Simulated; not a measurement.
# I4O2SePb2F2, r2SCAN: a self-consistent calculation at fixed positions

Program: an electronic-structure code (development build), plane waves with its own PAW datasets. The cell is a stack of two films. It was generated, and needn't be a real material.

## Input

Lengths are in Å, energies in eV and positions fractional. Keys for the starting density, mixing and convergence are left out.

```yaml
crystal:
  lattice:
    - [4.389448, -0.01127, -0.001912]
    - [1.089052, 8.805499, -0.0017]
    - [-0.003635, -0.001148, 8.321463]
  atoms:
    - { symbol: I, position: [0.913104, 0.58276, 0.149337] }
    - { symbol: I, position: [0.187733, 0.134693, 0.066076] }
    - { symbol: O, position: [0.068279, 0.316691, 0.298641] }
    - { symbol: O, position: [0.436217, 0.563655, 0.36392] }
    - { symbol: Se, position: [0.763864, 0.947028, 0.323694] }
    - { symbol: Pb, position: [0.733589, 0.380299, 0.824532] }
    - { symbol: Pb, position: [0.200254, 0.042455, 0.566588] }
    - { symbol: I, position: [0.697904, 0.86513, 0.814475] }
    - { symbol: I, position: [0.214319, 0.552569, 0.571118] }
    - { symbol: F, position: [0.732808, 0.208916, 0.53588] }
    - { symbol: F, position: [0.197168, 0.22077, 0.80666] }
kpoints:
  mp_grid: { grid: [4, 2, 2], shift: [0.0, 0.0, 0.5] }
magnetization:
  spin_polarized: false
scf:
  occupations: { method: gaussian, width: 0.0125 }
  lower_state_search: "off"
hamiltonian:
  pseudopotentials: { kind: paw }
  xc: r2scan
basis:
  ecutwfc: 500
```

## Result

- Free energy: -62178.9314 eV per cell, -5652.6301 eV per atom (its zero depends on the PAW datasets)
- Energy extrapolated to zero smearing: -62178.9312 eV per cell
- Valence electrons: 138
- k-points at the start of the run: 8
- Spin: not polarised

Electrons near each atom are the smooth valence density's integral over a sphere (radii in Å: I 1.40, O 0.95, Se 1.40, Pb 1.40, F 0.96). The spheres may overlap, only waves up to 11 Å⁻¹ are summed, and the values aren't ionic charges.

| Atom | Electrons |
|---|---|
| I 1 | 14.81 |
| I 2 | 14.83 |
| O 3 | 5.23 |
| O 4 | 5.45 |
| Se 5 | 14.65 |
| Pb 6 | 11.73 |
| Pb 7 | 11.74 |
| I 8 | 15.03 |
| I 9 | 15.08 |
| F 10 | 6.64 |
| F 11 | 6.71 |

Long-wave Fourier components of the smooth valence density, as its integral over the cell times exp(-iG·r), in electrons:

| h k l | d, Å | Re | Im |
|---|---|---|---|
| 0 1 0 | 8.808 | 4.92 | -10.4 |
| 0 0 1 | 8.322 | -6.86 | 2.86 |
| 0 1 -1 | 6.050 | -5.36 | -6.16 |
| 0 1 1 | 6.048 | 6.42 | -2.36 |
| 0 2 0 | 4.404 | 21.8 | -11.1 |
| 1 0 0 | 4.358 | 18.8 | 4.30 |
| 0 0 2 | 4.161 | -7.11 | -1.75 |
| 1 1 0 | 4.107 | -21.7 | -1.75 |
| 0 2 -1 | 3.893 | 0.69 | 15.1 |
| 0 2 1 | 3.892 | -33.2 | -9.87 |
| 1 0 -1 | 3.862 | 3.76 | 21.4 |
| 1 0 1 | 3.859 | 8.05 | -3.21 |
| 0 1 -2 | 3.763 | 3.97 | -19.7 |
| 0 1 2 | 3.762 | -0.97 | 1.11 |

This state isn't known to be the ground state.
